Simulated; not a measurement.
# Os2Se4, PBEsol: a self-consistent calculation at fixed positions

Program: an electronic-structure code (development build), plane waves with its own PAW datasets. The cell is disordered. It was generated, and needn't be a real material.

## Input

Lengths are in Å, energies in eV and positions fractional. Keys for the starting density, mixing and convergence are left out.

```yaml
crystal:
  lattice:
    - [4.48735, 0.848307, -0.210072]
    - [-0.188654, 5.580894, 0.137925]
    - [1.072601, 0.026774, 5.865582]
  atoms:
    - { symbol: Os, position: [0.349976, 0.003653, 0.307005] }
    - { symbol: Os, position: [0.120868, 0.321605, 0.908354] }
    - { symbol: Se, position: [0.541661, 0.484558, 0.197106] }
    - { symbol: Se, position: [0.782977, 0.067974, 0.62404] }
    - { symbol: Se, position: [0.97191, 0.569914, 0.476534] }
    - { symbol: Se, position: [0.336511, 0.785065, 0.772365] }
kpoints:
  mp_grid: { grid: [4, 3, 3], shift: [0.0, 0.0, 0.0] }
magnetization:
  spin_polarized: false
scf:
  occupations: { method: gaussian, width: 0.0181 }
  lower_state_search: "off"
hamiltonian:
  pseudopotentials: { kind: paw }
  xc: pbesol
basis:
  ecutwfc: 420
```

## Result

- Free energy: -44188.6177 eV per cell, -7364.7696 eV per atom (its zero depends on the PAW datasets)
- Energy extrapolated to zero smearing: -44188.6167 eV per cell
- Valence electrons: 96
- k-points at the start of the run: 19
- Spin: not polarised

Electrons near each atom are the smooth valence density's integral over a sphere (radii in Å: Os 1.40, Se 1.40). The spheres may overlap, only waves up to 11 Å⁻¹ are summed, and the values aren't ionic charges.

| Atom | Electrons |
|---|---|
| Os 1 | 14.18 |
| Os 2 | 14.18 |
| Se 3 | 14.66 |
| Se 4 | 14.66 |
| Se 5 | 14.64 |
| Se 6 | 14.65 |

Long-wave Fourier components of the smooth valence density, as its integral over the cell times exp(-iG·r), in electrons:

| h k l | d, Å | Re | Im |
|---|---|---|---|
| 0 0 1 | 5.911 | -10.9 | 3.19 |
| 0 1 0 | 5.522 | -3.27 | 0.13 |
| 1 0 0 | 4.481 | -2.15 | -10.9 |
| 0 1 1 | 4.040 | -12.3 | 2.06 |
| 0 1 -1 | 4.029 | -5.21 | -19.6 |
| 1 0 1 | 3.818 | -8.48 | 0.95 |
| 1 1 0 | 3.765 | -0.52 | -10.0 |
| 1 0 -1 | 3.366 | -10.3 | -27.4 |
| 1 1 1 | 3.349 | -0.19 | -6.97 |
| 1 -1 0 | 3.250 | -14.3 | 5.36 |
| 1 1 -1 | 3.027 | 10.2 | -15.0 |
| 1 -1 1 | 2.966 | -10.4 | -6.03 |
| 0 0 2 | 2.955 | -11.3 | 2.75 |
| 0 2 0 | 2.761 | 17.0 | -3.12 |

This state isn't known to be the ground state.
